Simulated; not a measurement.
# ZrB2Ni2, r2SCAN with spin-orbit coupling: a self-consistent calculation at fixed positions

Program: an electronic-structure code (development build), plane waves with its own PAW datasets. The cell is a known structure type with other elements put in, then strained and with its atoms displaced. It was generated, and needn't be a real material.

## Input

Lengths are in Å, energies in eV and positions fractional. Keys for the starting density, mixing and convergence are left out.

```yaml
crystal:
  lattice:
    - [-0.047715, 3.398613, -0.034012]
    - [3.449226, -0.047715, 0.017463]
    - [1.678216, 1.719348, -4.52866]
  atoms:
    - { symbol: Zr, position: [0.034198, 0.949908, 0.039654] }
    - { symbol: B, position: [0.272694, 0.367217, 0.225479] }
    - { symbol: B, position: [0.591508, 0.550732, 0.842312] }
    - { symbol: Ni, position: [0.760022, 0.30835, 0.492248], spin: 2, spin_axis: [-0.01404, 0.99985, -0.01001] }
    - { symbol: Ni, position: [0.282829, 0.734713, 0.460834], spin: 2, spin_axis: [-0.01404, 0.99985, -0.01001] }
kpoints:
  mp_grid: { grid: [6, 6, 4], shift: [0.0, 0.5, 0.0] }
magnetization:
  noncollinear: true
  spin_orbit: true
scf:
  occupations: { method: gaussian, width: 0.0111 }
hamiltonian:
  pseudopotentials: { kind: paw_fr }
  xc: r2scan
basis:
  ecutwfc: 500
```

## Result

- Free energy: -16191.2427 eV per cell, -3238.2485 eV per atom (its zero depends on the PAW datasets)
- Energy extrapolated to zero smearing: -16191.2426 eV per cell
- Valence electrons: 54
- k-points at the start of the run: 144
- Spin: spinor wavefunctions, with every site's spin moment under 0.01 μB

Electrons near each atom are the smooth valence density's integral over a sphere (radii in Å: Zr 1.40, B 1.15, Ni 1.38). The spheres may overlap, only waves up to 11 Å⁻¹ are summed, and the values aren't ionic charges.

| Atom | Electrons |
|---|---|
| Zr 1 | 10.46 |
| B 2 | 3.57 |
| B 3 | 2.89 |
| Ni 4 | 18.52 |
| Ni 5 | 18.35 |

Long-wave Fourier components of the smooth valence density, as its integral over the cell times exp(-iG·r), in electrons:

| h k l | d, Å | Re | Im |
|---|---|---|---|
| 0 0 1 | 4.520 | -21.2 | -7.10 |
| 0 1 0 | 3.232 | -2.86 | 2.21 |
| 0 1 1 | 3.211 | 13.0 | 0.43 |
| 1 0 1 | 3.201 | 1.92 | -3.59 |
| 1 0 0 | 3.160 | 2.73 | -1.83 |
| 1 -1 0 | 2.454 | -17.7 | -1.93 |
| 1 1 1 | 2.387 | -17.3 | 3.01 |
| 0 1 -1 | 2.280 | 6.60 | 1.37 |
| 1 0 2 | 2.276 | 5.57 | -2.12 |
| 0 0 2 | 2.260 | 24.0 | 5.19 |
| 0 1 2 | 2.258 | -5.21 | -2.29 |
| 1 0 -1 | 2.233 | 8.29 | -0.43 |
| 1 -1 1 | 2.176 | 25.3 | 0.61 |
| 1 -1 -1 | 2.138 | 23.4 | -3.99 |

This state isn't known to be the ground state.
